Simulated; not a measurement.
# Ag4Y2, PBE0: a self-consistent calculation at fixed positions

Program: an electronic-structure code (development build), plane waves with its own PAW datasets. The cell is a known structure type with other elements put in, at an estimated volume. It was generated, and needn't be a real material.

## Input

Lengths are in Å, energies in eV and positions fractional. Keys for the starting density, mixing and convergence are left out.

```yaml
crystal:
  lattice:
    - [0.0, 4.092953, 4.092953]
    - [4.092953, 0.0, 4.092953]
    - [4.092953, 4.092953, 0.0]
  atoms:
    - { symbol: Ag, position: [0.625, 0.625, 0.625] }
    - { symbol: Ag, position: [0.125, 0.625, 0.625] }
    - { symbol: Ag, position: [0.625, 0.625, 0.125] }
    - { symbol: Ag, position: [0.625, 0.125, 0.625] }
    - { symbol: "Y", position: [0.0, 0.0, 0.0] }
    - { symbol: "Y", position: [0.25, 0.25, 0.25] }
kpoints:
  mp_grid: { grid: [2, 2, 2], shift: [0, 0, 0] }
magnetization:
  spin_polarized: false
scf:
  occupations: { method: fermi_dirac }
hamiltonian:
  pseudopotentials: { kind: paw }
  xc: pbe0
basis:
  ecutwfc: 420
```

## Result

The hybrid ran on the mesh above. Its free energy and density were then corrected to a 4×4×4 mesh, by adding the change that a PBE run showed between the two meshes.

- Free energy: -38075.4402 eV per cell, -6345.9067 eV per atom (its zero depends on the PAW datasets)
- Valence electrons: 98
- k-points at the start of the run: 3
- Spin: not polarised

Electrons near each atom are the smooth valence density's integral over a sphere (radii in Å: Ag 1.40, Y 1.40). The spheres may overlap, only waves up to 11 Å⁻¹ are summed, and the values aren't ionic charges.

| Atom | Electrons |
|---|---|
| Ag 1 | 18.09 |
| Ag 2 | 18.09 |
| Ag 3 | 18.09 |
| Ag 4 | 18.09 |
| Y 5 | 8.68 |
| Y 6 | 8.68 |

Long-wave Fourier components of the smooth valence density, as the integral over the cell of the density times exp(-iG·r), in electrons:

| h k l | d, Å | Re | Im |
|---|---|---|---|
| 0 0 1 | 4.726 | -14.9 | 14.9 |
| 0 1 0 | 4.726 | -14.9 | 14.9 |
| 1 0 0 | 4.726 | -14.9 | 14.9 |
| 1 1 1 | 4.726 | -14.9 | -14.9 |
| 0 1 -1 | 2.894 | 9.77 | 0.00 |
| 1 0 -1 | 2.894 | 9.77 | 0.00 |
| 1 1 2 | 2.894 | 9.77 | 0.00 |
| 1 2 1 | 2.894 | 9.77 | 0.00 |
| 1 -1 0 | 2.894 | 9.77 | 0.00 |
| 2 1 1 | 2.894 | 9.77 | 0.00 |
| 0 1 2 | 2.468 | 19.2 | 19.2 |
| 0 2 1 | 2.468 | 19.2 | 19.2 |
| 1 0 2 | 2.468 | 19.2 | 19.2 |
| 1 1 -1 | 2.468 | 19.2 | -19.2 |

This state isn't known to be the ground state.
